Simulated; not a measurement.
# Re4N8, PBE: a self-consistent calculation at fixed positions

Program: an electronic-structure code (development build), plane waves with its own PAW datasets. The cell is disordered. It was generated, and needn't be a real material.

## Input

Lengths are in Å, energies in eV and positions fractional. Keys for the starting density, mixing and convergence are left out.

```yaml
crystal:
  lattice:
    - [5.585894, -0.328765, -0.342683]
    - [-0.284111, 4.999896, -0.79507]
    - [-0.213417, -0.528426, 4.244903]
  atoms:
    - { symbol: Re, position: [0.937651, 0.316546, 0.81085] }
    - { symbol: Re, position: [0.558989, 0.603932, 0.838] }
    - { symbol: Re, position: [0.842478, 0.647527, 0.390655] }
    - { symbol: Re, position: [0.411632, 0.857311, 0.401599] }
    - { symbol: "N", position: [0.35017, 0.233449, 0.281944] }
    - { symbol: "N", position: [0.181361, 0.628966, 0.687822] }
    - { symbol: "N", position: [0.066355, 0.822816, 0.081579] }
    - { symbol: "N", position: [0.169024, 0.466939, 0.283442] }
    - { symbol: "N", position: [0.308279, 0.226738, 0.729259] }
    - { symbol: "N", position: [0.121201, 0.951407, 0.737586] }
    - { symbol: "N", position: [0.646639, 0.23571, 0.401292] }
    - { symbol: "N", position: [0.550705, 0.232657, 0.011744] }
kpoints:
  mp_grid: { grid: [3, 4, 5], shift: [0.0, 0.0, 0.5] }
magnetization:
  spin_polarized: false
scf:
  occupations: { method: fermi_dirac }
  lower_state_search: "off"
hamiltonian:
  pseudopotentials: { kind: paw }
  xc: pbe
basis:
  ecutwfc: 420
```

## Result

- Free energy: -46517.9334 eV per cell, -3876.4944 eV per atom (its zero depends on the PAW datasets)
- Energy extrapolated to zero smearing: -46517.8204 eV per cell
- Valence electrons: 100
- k-points at the start of the run: 31
- Spin: not polarised

Electrons near each atom are the smooth valence density's integral over a sphere (radii in Å: Re 1.40, N 1.02). The spheres may overlap, only waves up to 11 Å⁻¹ are summed, and the values aren't ionic charges.

| Atom | Electrons |
|---|---|
| Re 1 | 13.78 |
| Re 2 | 13.98 |
| Re 3 | 13.95 |
| Re 4 | 13.97 |
| N 5 | 4.90 |
| N 6 | 5.00 |
| N 7 | 4.69 |
| N 8 | 4.99 |
| N 9 | 4.97 |
| N 10 | 4.97 |
| N 11 | 4.93 |
| N 12 | 4.85 |

Long-wave Fourier components of the smooth valence density, as the integral over the cell of the density times exp(-iG·r), in electrons:

| h k l | d, Å | Re | Im |
|---|---|---|---|
| 1 0 0 | 5.523 | -3.67 | -2.27 |
| 0 1 0 | 4.829 | -12.9 | 5.48 |
| 0 0 1 | 4.080 | -6.89 | 5.14 |
| 1 -1 0 | 3.914 | -5.10 | -8.50 |
| 0 1 -1 | 3.683 | -10.8 | -3.55 |
| 1 0 -1 | 3.521 | 2.10 | -3.24 |
| 1 1 0 | 3.409 | -4.14 | -11.9 |
| 1 1 -1 | 3.091 | -2.02 | -10.8 |
| 1 0 1 | 3.085 | 1.63 | 5.82 |
| 1 -1 1 | 3.038 | -1.49 | 8.18 |
| 2 0 0 | 2.761 | 8.12 | 3.67 |
| 0 1 1 | 2.750 | 3.32 | -12.0 |
| 1 -1 -1 | 2.650 | 14.0 | -3.04 |
| 2 -1 0 | 2.554 | -0.29 | 0.92 |

This state isn't known to be the ground state.
